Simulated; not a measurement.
# H4S2, r2SCAN: a self-consistent calculation at fixed positions

Program: an electronic-structure code (development build), plane waves with its own PAW datasets. The cell is a known structure type with other elements put in, at an estimated volume, with no exact symmetry. It was generated, and needn't be a real material.

## Input

Lengths are in Å, energies in eV and positions fractional. Keys for the starting density, mixing and convergence are left out.

```yaml
crystal:
  lattice:
    - [-2.92410374, 6.00922439, 3.00377326]
    - [2.73028559, -0.03544785, 2.88085082]
    - [2.76814937, 2.96329083, -0.07331163]
  atoms:
    - { symbol: H, position: [0.131847, 0.442779, 0.261903] }
    - { symbol: H, position: [0.643633, 0.895024, 0.276412] }
    - { symbol: H, position: [0.351249, 0.155673, 0.820977] }
    - { symbol: H, position: [0.869815, 0.666109, 0.76703] }
    - { symbol: S, position: [0.964144, 0.993322, 0.031224] }
    - { symbol: S, position: [0.504834, 0.505719, 0.98146] }
kpoints:
  mp_grid: { grid: [3, 5, 5], shift: [0.5, 0.5, 0.5] }
magnetization:
  spin_polarized: false
scf:
  occupations: { method: fermi_dirac, width: 0.0408 }
  lower_state_search: "off"
hamiltonian:
  pseudopotentials: { kind: paw }
  xc: r2scan
basis:
  ecutwfc: 500
```

## Result

- Free energy: -1866.1995 eV per cell, -311.0333 eV per atom (its zero depends on the PAW datasets)
- Energy extrapolated to zero smearing: -1866.1979 eV per cell
- Valence electrons: 16
- k-points at the start of the run: 38
- Spin: not polarised

Electrons near each atom are the smooth valence density's integral over a sphere (radii in Å: H 0.66, S 1.32). The spheres may overlap, only waves up to 11 Å⁻¹ are summed, and the values aren't ionic charges.

| Atom | Electrons |
|---|---|
| H 1 | 0.37 |
| H 2 | 0.38 |
| H 3 | 0.38 |
| H 4 | 0.38 |
| S 5 | 4.82 |
| S 6 | 4.81 |

Long-wave Fourier components of the smooth valence density, as the integral over the cell of the density times exp(-iG·r), in electrons:

| h k l | d, Å | Re | Im |
|---|---|---|---|
| 1 0 0 | 6.863 | -0.03 | 1.26 |
| 1 0 1 | 3.580 | -0.04 | -0.37 |
| 0 1 0 | 3.504 | -0.07 | 0.44 |
| 2 0 0 | 3.432 | 5.45 | 1.19 |
| 0 0 1 | 3.393 | 6.09 | -0.28 |
| 0 1 1 | 3.346 | 0.12 | -0.82 |
| 1 -1 0 | 3.332 | 5.93 | 0.55 |
| 1 1 1 | 3.278 | 5.81 | 0.38 |
| 2 0 1 | 2.992 | 2.93 | 1.27 |
| 1 1 0 | 2.946 | 2.84 | 1.08 |
| 1 -1 -1 | 2.795 | 2.56 | -0.31 |
| 1 0 -1 | 2.691 | -0.22 | 0.90 |
| 2 1 1 | 2.679 | -0.09 | 0.56 |
| 2 -1 0 | 2.661 | -0.33 | 0.89 |

This state isn't known to be the ground state.
